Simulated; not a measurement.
# O, PBE: a self-consistent calculation at fixed positions

Program: an electronic-structure code (development build), plane waves with its own PAW datasets. The system is an isolated atom, molecule or cluster in a periodic box.

## Input

Lengths are in Å, energies in eV and positions fractional. Keys for the starting density, mixing and convergence are left out.

```yaml
crystal:
  lattice:
    - [6.061155, 0.0, 0.0]
    - [0.0, 6.329939, 0.0]
    - [0.0, 0.0, 9.611979]
  atoms:
    - { symbol: O, position: [0.19621, 0.26219, 0.623608] }
kpoints:
  mp_grid: { grid: [1, 1, 1], shift: [0.0, 0.0, 0.0] }
magnetization:
  spin_polarized: false
scf:
  occupations: { method: fermi_dirac }
  lower_state_search: "off"
hamiltonian:
  pseudopotentials: { kind: paw }
  xc: pbe
basis:
  ecutwfc: 420
```

## Result

- Free energy: -560.3331 eV per cell, -560.3331 eV per atom (its zero depends on the PAW datasets)
- Energy extrapolated to zero smearing: -560.1422 eV per cell
- Valence electrons: 6
- k-points at the start of the run: 1
- Spin: not polarised

Electrons near each atom are the smooth valence density's integral over a sphere (radii in Å: O 0.95). The spheres may overlap, only waves up to 11 Å⁻¹ are summed, and the values aren't ionic charges.

| Atom | Electrons |
|---|---|
| O 1 | 5.00 |

Long-wave Fourier components of the smooth valence density, as its integral over the cell times exp(-iG·r), in electrons:

| h k l | d, Å | Re | Im |
|---|---|---|---|
| 0 0 1 | 9.612 | -4.12 | 4.05 |
| 0 1 0 | 6.330 | -0.42 | -5.48 |
| 1 0 0 | 6.061 | 1.81 | -5.15 |
| 0 1 1 | 5.287 | 3.99 | 3.48 |
| 0 1 -1 | 5.287 | -3.41 | 4.05 |
| 1 0 1 | 5.127 | 2.23 | 4.76 |
| 1 0 -1 | 5.127 | -4.72 | 2.32 |
| 0 0 2 | 4.806 | 0.09 | -5.16 |
| 1 1 0 | 4.378 | -4.85 | -1.30 |
| 1 -1 0 | 4.378 | 4.60 | 2.02 |
| 1 1 1 | 3.984 | 4.22 | -2.39 |
| 1 1 -1 | 3.984 | 2.46 | 4.17 |
| 1 -1 1 | 3.984 | -4.53 | 1.72 |
| 1 -1 -1 | 3.984 | -1.80 | -4.50 |

This state isn't known to be the ground state.
